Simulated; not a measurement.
# Ge6Co6Al, r2SCAN: a self-consistent calculation at fixed positions

Program: an electronic-structure code (development build), plane waves with its own PAW datasets. The cell is a known structure type with other elements put in, at an estimated volume. It was generated, and needn't be a real material.

## Input

Lengths are in Å, energies in eV and positions fractional. Keys for the starting density, mixing and convergence are left out.

```yaml
crystal:
  lattice:
    - [5.123916, 0.0, 0.0]
    - [-2.561958, 4.437443, 0.0]
    - [0.0, 0.0, 7.825569]
  atoms:
    - { symbol: Ge, position: [0.3333, 0.6667, 0.0] }
    - { symbol: Ge, position: [0.6666, 0.3333, 0.0] }
    - { symbol: Co, position: [0.0, 0.5, 0.24961] }
    - { symbol: Co, position: [0.5, 0.0, 0.24961] }
    - { symbol: Co, position: [0.5, 0.5, 0.24961] }
    - { symbol: Co, position: [0.5, 0.0, 0.75039] }
    - { symbol: Co, position: [0.0, 0.5, 0.75039] }
    - { symbol: Co, position: [0.5, 0.5, 0.75039] }
    - { symbol: Ge, position: [0.0, 0.0, 0.33851] }
    - { symbol: Ge, position: [0.0, 0.0, 0.66149] }
    - { symbol: Al, position: [0.0, 0.0, 0.0] }
    - { symbol: Ge, position: [0.3333, 0.6667, 0.5] }
    - { symbol: Ge, position: [0.6666, 0.3333, 0.5] }
kpoints:
  mp_grid: { grid: [4, 4, 3], shift: [0.0, 0.0, 0.5] }
magnetization:
  spin_polarized: false
scf:
  occupations: { method: gaussian, width: 0.011 }
  lower_state_search: "off"
hamiltonian:
  pseudopotentials: { kind: paw }
  xc: r2scan
basis:
  ecutwfc: 500
```

## Result

- Free energy: -57146.3628 eV per cell, -4395.8741 eV per atom (its zero depends on the PAW datasets)
- Energy extrapolated to zero smearing: -57146.3624 eV per cell
- Valence electrons: 189
- k-points at the start of the run: 14
- Spin: not polarised

Electrons near each atom are the smooth valence density's integral over a sphere (radii in Å: Ge 1.40, Co 1.39, Al 1.40). The spheres may overlap, only waves up to 11 Å⁻¹ are summed, and the values aren't ionic charges.

| Atom | Electrons |
|---|---|
| Ge 1 | 13.33 |
| Ge 2 | 13.33 |
| Co 3 | 17.06 |
| Co 4 | 17.06 |
| Co 5 | 17.06 |
| Co 6 | 17.06 |
| Co 7 | 17.06 |
| Co 8 | 17.06 |
| Ge 9 | 13.07 |
| Ge 10 | 13.07 |
| Al 11 | 1.87 |
| Ge 12 | 13.28 |
| Ge 13 | 13.28 |

Long-wave Fourier components of the smooth valence density, as its integral over the cell times exp(-iG·r), in electrons:

| h k l | d, Å | Re | Im |
|---|---|---|---|
| 0 0 1 | 7.826 | -11.2 | 0.00 |
| 0 1 0 | 4.437 | -28.1 | 0.00 |
| 1 0 0 | 4.437 | -28.1 | -0.01 |
| 1 -1 0 | 4.437 | -28.1 | -0.01 |
| 0 0 2 | 3.913 | -49.7 | 0.00 |
| 0 1 1 | 3.860 | -10.6 | 0.00 |
| 0 1 -1 | 3.860 | -10.6 | 0.00 |
| 1 0 1 | 3.860 | -10.6 | 0.00 |
| 1 0 -1 | 3.860 | -10.6 | 0.00 |
| 1 -1 1 | 3.860 | -10.6 | 0.00 |
| 1 -1 -1 | 3.860 | -10.6 | 0.00 |
| 0 1 2 | 2.935 | -2.14 | 0.00 |
| 0 1 -2 | 2.935 | -2.14 | 0.00 |
| 1 0 2 | 2.935 | -2.15 | -0.01 |

This state isn't known to be the ground state.
